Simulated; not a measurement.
# TbSn6Mn6, r2SCAN: a self-consistent calculation at fixed positions

Program: an electronic-structure code (development build), plane waves with its own PAW datasets. The cell is strained, with displaced atoms. It was generated, and needn't be a real material.

## Input

Lengths are in Å, energies in eV and positions fractional. Keys for the starting density, mixing and convergence are left out.

```yaml
crystal:
  lattice:
    - [2.661242, 4.811229, 0.041724]
    - [-2.759812, 4.868139, -0.073874]
    - [0.188614, -0.030286, 8.865487]
  atoms:
    - { symbol: Tb, position: [0.996449, 0.990991, 0.012591] }
    - { symbol: Sn, position: [0.355982, 0.295247, 0.497916] }
    - { symbol: Sn, position: [0.71287, 0.644483, 0.483788] }
    - { symbol: Sn, position: [0.336583, 0.311153, 0.968812] }
    - { symbol: Sn, position: [0.65225, 0.717716, 0.013078] }
    - { symbol: Sn, position: [0.028849, 0.969849, 0.68142] }
    - { symbol: Sn, position: [0.010777, 0.984278, 0.328929] }
    - { symbol: Mn, position: [0.483773, 0.521995, 0.769022] }
    - { symbol: Mn, position: [0.523366, 0.006411, 0.751473] }
    - { symbol: Mn, position: [0.943671, 0.536564, 0.741675] }
    - { symbol: Mn, position: [0.966493, 0.525038, 0.258094] }
    - { symbol: Mn, position: [0.498217, 0.006291, 0.250135] }
    - { symbol: Mn, position: [0.530626, 0.481531, 0.250494] }
kpoints:
  mp_grid: { grid: [4, 4, 2], shift: [0.5, 0.0, 0.0] }
magnetization:
  spin_polarized: false
scf:
  occupations: { method: fermi_dirac }
  lower_state_search: standard
hamiltonian:
  pseudopotentials: { kind: paw }
  xc: r2scan
basis:
  ecutwfc: 500
```

## Result

- Free energy: -69600.3383 eV per cell, -5353.8722 eV per atom (its zero depends on the PAW datasets)
- Energy extrapolated to zero smearing: -69599.9422 eV per cell
- Valence electrons: 193
- k-points at the start of the run: 16
- Spin: not polarised

Electrons near each atom are the smooth valence density's integral over a sphere (radii in Å: Tb 1.40, Sn 1.40, Mn 1.40). The spheres may overlap, only waves up to 11 Å⁻¹ are summed, and the values aren't ionic charges.

| Atom | Electrons |
|---|---|
| Tb 1 | 16.93 |
| Sn 2 | 12.36 |
| Sn 3 | 12.54 |
| Sn 4 | 12.57 |
| Sn 5 | 12.57 |
| Sn 6 | 12.37 |
| Sn 7 | 12.38 |
| Mn 8 | 14.54 |
| Mn 9 | 14.74 |
| Mn 10 | 14.60 |
| Mn 11 | 14.74 |
| Mn 12 | 14.68 |
| Mn 13 | 14.49 |

Long-wave Fourier components of the smooth valence density, as its integral over the cell times exp(-iG·r), in electrons:

| h k l | d, Å | Re | Im |
|---|---|---|---|
| 0 0 1 | 8.859 | 6.12 | -1.15 |
| 1 1 0 | 4.839 | -15.7 | 1.82 |
| 0 1 0 | 4.768 | -4.26 | 6.95 |
| 1 0 0 | 4.686 | -10.7 | 9.23 |
| 0 0 2 | 4.430 | -31.9 | 6.55 |
| 0 1 -1 | 4.271 | 9.84 | 2.56 |
| 1 1 -1 | 4.258 | 11.2 | 1.76 |
| 1 1 1 | 4.236 | 2.64 | 0.81 |
| 1 0 1 | 4.201 | 4.31 | -2.86 |
| 0 1 1 | 4.130 | 6.92 | 1.40 |
| 1 0 -1 | 4.085 | -4.48 | 0.44 |
| 0 1 -2 | 3.313 | 6.48 | 0.69 |
| 1 1 -2 | 3.277 | 4.94 | 3.25 |
| 1 0 2 | 3.275 | 9.81 | -11.0 |

This state isn't known to be the ground state.
